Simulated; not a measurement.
# Pu2O2Cl2, r2SCAN: a self-consistent calculation at fixed positions

Program: an electronic-structure code (development build), plane waves with its own PAW datasets. The cell is a known structure type with other elements put in, at an estimated volume. It was generated, and needn't be a real material.

## Input

Lengths are in Å, energies in eV and positions fractional. Keys for the starting density, mixing and convergence are left out.

```yaml
crystal:
  lattice:
    - [3.684232, 0.0, 0.0]
    - [0.0, 3.684232, 0.0]
    - [0.0, 0.0, 8.357428]
  atoms:
    - { symbol: Pu, position: [0.0, 0.5, 0.13] }
    - { symbol: Pu, position: [0.5, 0.0, 0.87] }
    - { symbol: O, position: [0.0, 0.0, 0.0] }
    - { symbol: O, position: [0.5, 0.5, 0.0] }
    - { symbol: Cl, position: [0.0, 0.5, 0.67] }
    - { symbol: Cl, position: [0.5, 0.0, 0.33] }
kpoints:
  mp_grid: { grid: [5, 5, 2], shift: [0.5, 0.5, 0.0] }
magnetization:
  spin_polarized: false
scf:
  occupations: { method: fermi_dirac, width: 0.0977 }
  lower_state_search: "off"
hamiltonian:
  pseudopotentials: { kind: paw }
  xc: r2scan
basis:
  ecutwfc: 500
```

## Result

- Free energy: -33466.7474 eV per cell, -5577.7912 eV per atom (its zero depends on the PAW datasets)
- Energy extrapolated to zero smearing: -33466.5657 eV per cell
- Valence electrons: 58
- k-points at the start of the run: 12
- Spin: not polarised

Electrons near each atom are the smooth valence density's integral over a sphere (radii in Å: Pu 1.40, O 0.95, Cl 1.28). The spheres may overlap, only waves up to 11 Å⁻¹ are summed, and the values aren't ionic charges.

| Atom | Electrons |
|---|---|
| Pu 1 | 13.63 |
| Pu 2 | 13.63 |
| O 3 | 5.97 |
| O 4 | 5.97 |
| Cl 5 | 6.22 |
| Cl 6 | 6.22 |

Long-wave Fourier components of the smooth valence density, as the integral over the cell of the density times exp(-iG·r), in electrons:

| h k l | d, Å | Re | Im |
|---|---|---|---|
| 0 0 1 | 8.357 | 24.8 | 0.00 |
| 0 0 2 | 4.179 | 3.92 | 0.00 |
| 0 1 1 | 3.371 | 0.00 | 5.19 |
| 0 1 -1 | 3.371 | 0.00 | -5.19 |
| 1 0 1 | 3.371 | 0.00 | -5.19 |
| 1 0 -1 | 3.371 | 0.00 | 5.19 |
| 0 0 3 | 2.786 | 4.28 | 0.00 |
| 0 1 2 | 2.764 | 0.00 | 18.6 |
| 0 1 -2 | 2.764 | 0.00 | -18.6 |
| 1 0 2 | 2.764 | 0.00 | -18.6 |
| 1 0 -2 | 2.764 | 0.00 | 18.6 |
| 1 1 0 | 2.605 | -9.46 | 0.00 |
| 1 -1 0 | 2.605 | -9.46 | 0.00 |
| 1 1 1 | 2.487 | 2.51 | 0.00 |

This state isn't known to be the ground state.
